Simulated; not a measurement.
# OH2, r2SCAN: a self-consistent calculation at fixed positions

Program: an electronic-structure code (development build), plane waves with its own PAW datasets. The system is an isolated atom, molecule or cluster in a periodic box.

## Input

Lengths are in Å, energies in eV and positions fractional. Keys for the starting density, mixing and convergence are left out.

```yaml
crystal:
  lattice:
    - [11.652285, 0.0, 0.0]
    - [0.0, 12.596214, 0.0]
    - [0.0, 0.0, 11.996629]
  atoms:
    - { symbol: O, position: [0.497691403, 0.485435576, 0.532489921] }
    - { symbol: H, position: [0.481325787, 0.445256412, 0.467510079] }
    - { symbol: H, position: [0.518674213, 0.554743588, 0.505070799] }
kpoints:
  mp_grid: { grid: [1, 1, 1], shift: [0.0, 0.0, 0.0] }
magnetization:
  spin_polarized: false
scf:
  occupations: { method: fermi_dirac }
  lower_state_search: "off"
hamiltonian:
  pseudopotentials: { kind: paw }
  xc: r2scan
basis:
  ecutwfc: 500
```

## Result

- Free energy: -600.3659 eV per cell, -200.1220 eV per atom (its zero depends on the PAW datasets)
- Energy extrapolated to zero smearing: -600.3659 eV per cell
- Valence electrons: 8
- k-points at the start of the run: 1
- Spin: not polarised

Electrons near each atom are the smooth valence density's integral over a sphere (radii in Å: O 0.95, H 0.66). The spheres may overlap, only waves up to 11 Å⁻¹ are summed, and the values aren't ionic charges.

| Atom | Electrons |
|---|---|
| O 1 | 6.00 |
| H 2 | 1.10 |
| H 3 | 1.06 |

Long-wave Fourier components of the smooth valence density, as its integral over the cell times exp(-iG·r), in electrons:

| h k l | d, Å | Re | Im |
|---|---|---|---|
| 0 1 0 | 12.596 | -7.73 | -0.59 |
| 0 0 1 | 11.997 | -7.66 | 1.20 |
| 1 0 0 | 11.652 | -7.77 | -0.09 |
| 0 1 1 | 8.687 | 7.48 | -0.61 |
| 0 1 -1 | 8.687 | 7.33 | 1.74 |
| 1 1 0 | 8.554 | 7.47 | 0.67 |
| 1 -1 0 | 8.554 | 7.55 | -0.48 |
| 1 0 1 | 8.358 | 7.44 | -1.08 |
| 1 0 -1 | 8.358 | 7.43 | 1.26 |
| 1 1 1 | 6.965 | -7.23 | 0.51 |
| 1 1 -1 | 6.965 | -7.07 | -1.78 |
| 1 -1 1 | 6.965 | -7.16 | 1.60 |
| 1 -1 -1 | 6.965 | -7.30 | -0.68 |
| 0 2 0 | 6.298 | 6.99 | 1.11 |

This state isn't known to be the ground state.
